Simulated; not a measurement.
# Bi2Na6, PBEsol with spin-orbit coupling: a self-consistent calculation at fixed positions

Program: an electronic-structure code (development build), plane waves with its own PAW datasets. The cell is a known structure type with other elements put in, at an estimated volume. It was generated, and needn't be a real material.

## Input

Lengths are in Å, energies in eV and positions fractional. Keys for the starting density, mixing and convergence are left out.

```yaml
crystal:
  lattice:
    - [2.667711, 4.620607, 0.0]
    - [-2.667711, 4.620607, 0.0]
    - [0.0, 0.0, 9.441919]
  atoms:
    - { symbol: Bi, position: [0.3333, 0.3334, 0.25] }
    - { symbol: Bi, position: [0.6666, 0.6667, 0.75] }
    - { symbol: Na, position: [0.0, 0.0, 0.25] }
    - { symbol: Na, position: [0.0, 0.0, 0.75] }
    - { symbol: Na, position: [0.3333, 0.3334, 0.583] }
    - { symbol: Na, position: [0.6666, 0.6667, 0.083] }
    - { symbol: Na, position: [0.3333, 0.3334, 0.917] }
    - { symbol: Na, position: [0.6667, 0.6667, 0.417] }
kpoints:
  mp_grid: { grid: [4, 4, 2], shift: [0.0, 0.0, 0.0] }
magnetization:
  noncollinear: true
  spin_orbit: true
scf:
  occupations: { method: fermi_dirac, width: 0.0573 }
hamiltonian:
  pseudopotentials: { kind: paw_fr }
  xc: pbesol
basis:
  ecutwfc: 420
```

## Result

- Free energy: -33424.1327 eV per cell, -4178.0166 eV per atom (its zero depends on the PAW datasets)
- Energy extrapolated to zero smearing: -33424.1289 eV per cell
- Valence electrons: 84
- k-points at the start of the run: 20
- Spin: spinor wavefunctions, with every site's spin moment under 0.01 μB

Electrons near each atom are the smooth valence density's integral over a sphere (radii in Å: Bi 1.40, Na 1.40). The spheres may overlap, only waves up to 11 Å⁻¹ are summed, and the values aren't ionic charges.

| Atom | Electrons |
|---|---|
| Bi 1 | 13.01 |
| Bi 2 | 13.01 |
| Na 3 | 8.31 |
| Na 4 | 8.31 |
| Na 5 | 8.26 |
| Na 6 | 8.26 |
| Na 7 | 8.26 |
| Na 8 | 8.26 |

Long-wave Fourier components of the smooth valence density, as its integral over the cell times exp(-iG·r), in electrons:

| h k l | d, Å | Re | Im |
|---|---|---|---|
| 0 0 2 | 4.721 | -22.9 | 0.00 |
| 0 1 0 | 4.621 | -11.4 | 0.01 |
| 1 0 0 | 4.621 | -11.4 | -0.01 |
| 1 1 0 | 4.621 | -11.4 | 0.00 |
| 0 1 1 | 4.150 | -5.59 | 0.00 |
| 0 1 -1 | 4.150 | 5.59 | 0.00 |
| 1 0 1 | 4.150 | -5.60 | -0.01 |
| 1 0 -1 | 4.150 | 5.59 | 0.00 |
| 1 1 1 | 4.150 | 5.60 | 0.00 |
| 1 1 -1 | 4.150 | -5.59 | 0.00 |
| 0 1 2 | 3.302 | -12.0 | 0.00 |
| 0 1 -2 | 3.302 | -12.0 | 0.00 |
| 1 0 2 | 3.302 | -12.0 | 0.00 |
| 1 0 -2 | 3.302 | -12.0 | 0.00 |

This state isn't known to be the ground state.
